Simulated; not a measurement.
# ZrZnCu2Er2Ge2Ti2, PBE: a self-consistent calculation at fixed positions

Program: an electronic-structure code (development build), plane waves with its own PAW datasets. The cell is a stack of two films. It was generated, and needn't be a real material.

## Input

Lengths are in Å, energies in eV and positions fractional. Keys for the starting density, mixing and convergence are left out.

```yaml
crystal:
  lattice:
    - [6.877066, -0.186587, -0.138876]
    - [0.113991, -4.292851, 0.023962]
    - [-0.141193, -0.039877, 7.277353]
  atoms:
    - { symbol: Zr, position: [0.647888, 0.261592, 0.148075] }
    - { symbol: Zn, position: [0.150573, 0.264571, 0.149806] }
    - { symbol: Cu, position: [0.903714, 0.772827, 0.150844] }
    - { symbol: Cu, position: [0.394068, 0.773246, 0.158517] }
    - { symbol: Er, position: [0.524246, 0.937868, 0.477281] }
    - { symbol: Er, position: [0.210763, 0.441033, 0.78495] }
    - { symbol: Ge, position: [0.127615, 0.929731, 0.476592] }
    - { symbol: Ge, position: [0.610625, 0.426711, 0.77556] }
    - { symbol: Ti, position: [0.873179, 0.933633, 0.786409] }
    - { symbol: Ti, position: [0.864195, 0.428682, 0.470725] }
kpoints:
  mp_grid: { grid: [3, 4, 3], shift: [0.0, 0.0, 0.0] }
magnetization:
  spin_polarized: false
scf:
  occupations: { method: methfessel_paxton, width: 0.0319 }
  lower_state_search: "off"
hamiltonian:
  pseudopotentials: { kind: paw }
  xc: pbe
basis:
  ecutwfc: 420
```

## Result

- Free energy: -58513.4593 eV per cell, -5851.3459 eV per atom (its zero depends on the PAW datasets)
- Energy extrapolated to zero smearing: -58513.4594 eV per cell
- Valence electrons: 158
- k-points at the start of the run: 19
- Spin: not polarised

Electrons near each atom are the smooth valence density's integral over a sphere (radii in Å: Zr 1.40, Zn 1.40, Cu 1.40, Er 1.40, Ge 1.40, Ti 1.40). The spheres may overlap, only waves up to 11 Å⁻¹ are summed, and the values aren't ionic charges.

| Atom | Electrons |
|---|---|
| Zr 1 | 9.97 |
| Zn 2 | 11.16 |
| Cu 3 | 18.44 |
| Cu 4 | 18.46 |
| Er 5 | 20.17 |
| Er 6 | 20.03 |
| Ge 7 | 12.95 |
| Ge 8 | 13.04 |
| Ti 9 | 10.65 |
| Ti 10 | 10.74 |

Long-wave Fourier components of the smooth valence density, as its integral over the cell times exp(-iG·r), in electrons:

| h k l | d, Å | Re | Im |
|---|---|---|---|
| 0 0 1 | 7.273 | -1.39 | -10.9 |
| 1 0 0 | 6.866 | -0.32 | -3.17 |
| 1 0 -1 | 5.095 | 4.19 | -4.72 |
| 1 0 1 | 4.896 | 7.20 | -1.87 |
| 0 1 0 | 4.288 | 3.31 | 14.5 |
| 1 1 0 | 3.728 | -5.17 | 2.48 |
| 0 1 1 | 3.714 | 2.05 | -22.5 |
| 0 1 -1 | 3.673 | -39.1 | 21.1 |
| 0 0 2 | 3.636 | -15.0 | -20.4 |
| 1 -1 0 | 3.552 | -3.08 | 5.11 |
| 2 0 0 | 3.433 | 5.69 | -2.64 |
| 1 1 -1 | 3.332 | 27.0 | 13.0 |
| 1 1 1 | 3.304 | -13.8 | 24.6 |
| 1 0 -2 | 3.268 | -2.32 | 5.91 |

This state isn't known to be the ground state.
